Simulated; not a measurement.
# BMg2Li2Ge2, a composed functional: a self-consistent calculation at fixed positions

Program: an electronic-structure code (development build), plane waves with its own PAW datasets. The cell is a known structure type with other elements put in, at an estimated volume. It was generated, and needn't be a real material.

## Input

Lengths are in Å, energies in eV and positions fractional. Keys for the starting density, mixing and convergence are left out.

```yaml
crystal:
  lattice:
    - [4.211481, 0.0, 0.0]
    - [-2.10574, 3.64725, 0.0]
    - [0.0, -2.431497, 7.965275]
  atoms:
    - { symbol: B, position: [0.0, 0.0, 0.0] }
    - { symbol: Mg, position: [0.86435, 0.7287, 0.59305] }
    - { symbol: Mg, position: [0.13565, 0.2713, 0.40695] }
    - { symbol: Li, position: [0.4296, 0.8592, 0.2888] }
    - { symbol: Li, position: [0.5704, 0.1408, 0.7112] }
    - { symbol: Ge, position: [0.75706, 0.51412, 0.27118] }
    - { symbol: Ge, position: [0.24294, 0.48588, 0.72882] }
kpoints:
  mp_grid: { grid: [3, 3, 1], shift: [0, 0, 0] }
magnetization:
  spin_polarized: false
scf:
  occupations: { method: fermi_dirac, width: 0.043 }
hamiltonian:
  pseudopotentials: { kind: paw }
  xc:
    exchange: pbe
    correlation: pbe
    exx: { coeff: 0.242, omega: 0.322 }
basis:
  ecutwfc: 420
```

## Result

The hybrid ran on the mesh above. Its free energy and density were then corrected to a 5×5×3 mesh, by adding the change that a PBE run showed between the two meshes.

- Free energy: -13000.3068 eV per cell, -1857.1867 eV per atom (its zero depends on the PAW datasets)
- Valence electrons: 57
- k-points at the start of the run: 4
- Spin: not polarised

Electrons near each atom are the smooth valence density's integral over a sphere (radii in Å: B 1.15, Mg 1.40, Li 1.40, Ge 1.40). The spheres may overlap, only waves up to 11 Å⁻¹ are summed, and the values aren't ionic charges.

| Atom | Electrons |
|---|---|
| B 1 | 1.85 |
| Mg 2 | 9.32 |
| Mg 3 | 9.32 |
| Li 4 | 3.12 |
| Li 5 | 3.12 |
| Ge 6 | 13.07 |
| Ge 7 | 13.07 |

Long-wave Fourier components of the smooth valence density, as its integral over the cell times exp(-iG·r), in electrons:

| h k l | d, Å | Re | Im |
|---|---|---|---|
| 0 0 1 | 7.965 | -17.7 | 0.00 |
| 0 0 2 | 3.983 | -17.4 | 0.00 |
| 1 0 0 | 3.606 | 8.88 | 0.00 |
| 1 -1 0 | 3.606 | 8.88 | 0.00 |
| 0 1 -1 | 3.606 | 8.91 | 0.00 |
| 1 0 -1 | 3.488 | -19.0 | 0.00 |
| 1 -1 1 | 3.488 | -19.0 | 0.00 |
| 0 1 0 | 3.488 | -18.9 | 0.00 |
| 1 -1 -1 | 3.113 | 6.03 | 0.00 |
| 0 1 -2 | 3.113 | 6.03 | 0.00 |
| 1 0 1 | 3.113 | 6.03 | 0.00 |
| 1 0 -2 | 2.899 | 1.43 | 0.00 |
| 1 -1 2 | 2.899 | 1.43 | 0.00 |
| 0 1 1 | 2.899 | 1.43 | 0.00 |

This state isn't known to be the ground state.
